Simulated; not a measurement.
# Mo2Tl3, a composed functional: a self-consistent calculation at fixed positions

Program: an electronic-structure code (development build), plane waves with its own PAW datasets. The cell is a crystal's, with a point defect. It was generated, and needn't be a real material.

## Input

Lengths are in Å, energies in eV and positions fractional. Keys for the starting density, mixing and convergence are left out.

```yaml
crystal:
  lattice:
    - [-3.001876, 3.176199, 2.629502]
    - [3.132384, -3.211425, 2.823245]
    - [3.060966, 3.270515, -2.670681]
  atoms:
    - { symbol: Mo, position: [0.258517, 0.265368, 0.008335] }
    - { symbol: Mo, position: [0.756931, 0.74659, 0.011987] }
    - { symbol: Tl, position: [0.144566, 0.32905, 0.491237] }
    - { symbol: Tl, position: [0.342158, 0.832171, 0.183188] }
    - { symbol: Tl, position: [0.832004, 0.644662, 0.487689] }
kpoints:
  mp_grid: { grid: [4, 4, 4], shift: [0.5, 0.5, 0.0] }
magnetization:
  spin_polarized: false
scf:
  occupations: { method: methfessel_paxton, width: 0.0555 }
  lower_state_search: "off"
hamiltonian:
  pseudopotentials: { kind: paw }
  xc: { exchange: { rpw86: 0.37, b88: 0.63 }, correlation: lyp }
basis:
  ecutwfc: 420
```

## Result

- Free energy: -44410.1762 eV per cell, -8882.0352 eV per atom (its zero depends on the PAW datasets)
- Energy extrapolated to zero smearing: -44410.1753 eV per cell
- Valence electrons: 67
- k-points at the start of the run: 32
- Spin: not polarised

Electrons near each atom are the smooth valence density's integral over a sphere (radii in Å: Mo 1.40, Tl 1.40). The spheres may overlap, only waves up to 11 Å⁻¹ are summed, and the values aren't ionic charges.

| Atom | Electrons |
|---|---|
| Mo 1 | 12.81 |
| Mo 2 | 12.87 |
| Tl 3 | 11.65 |
| Tl 4 | 11.63 |
| Tl 5 | 11.64 |

Long-wave Fourier components of the smooth valence density, as its integral over the cell times exp(-iG·r), in electrons:

| h k l | d, Å | Re | Im |
|---|---|---|---|
| 0 0 1 | 4.507 | 5.99 | -11.4 |
| 1 -1 0 | 4.421 | 18.9 | 0.29 |
| 0 1 0 | 4.191 | -6.69 | 7.18 |
| 0 1 -1 | 4.189 | 2.97 | 7.51 |
| 1 0 0 | 4.133 | 4.98 | -6.84 |
| 1 0 -1 | 3.993 | -5.56 | -7.52 |
| 1 -1 1 | 3.223 | 8.00 | 5.32 |
| 1 -1 -1 | 3.094 | 7.21 | -5.01 |
| 1 1 -1 | 2.724 | 4.67 | 1.76 |
| 1 0 1 | 2.558 | -11.7 | 0.03 |
| 1 -2 1 | 2.552 | 13.2 | 4.02 |
| 0 1 1 | 2.537 | 11.1 | 0.44 |
| 0 1 -2 | 2.536 | -12.4 | -0.99 |
| 1 -2 0 | 2.519 | -14.8 | 5.87 |

This state isn't known to be the ground state.
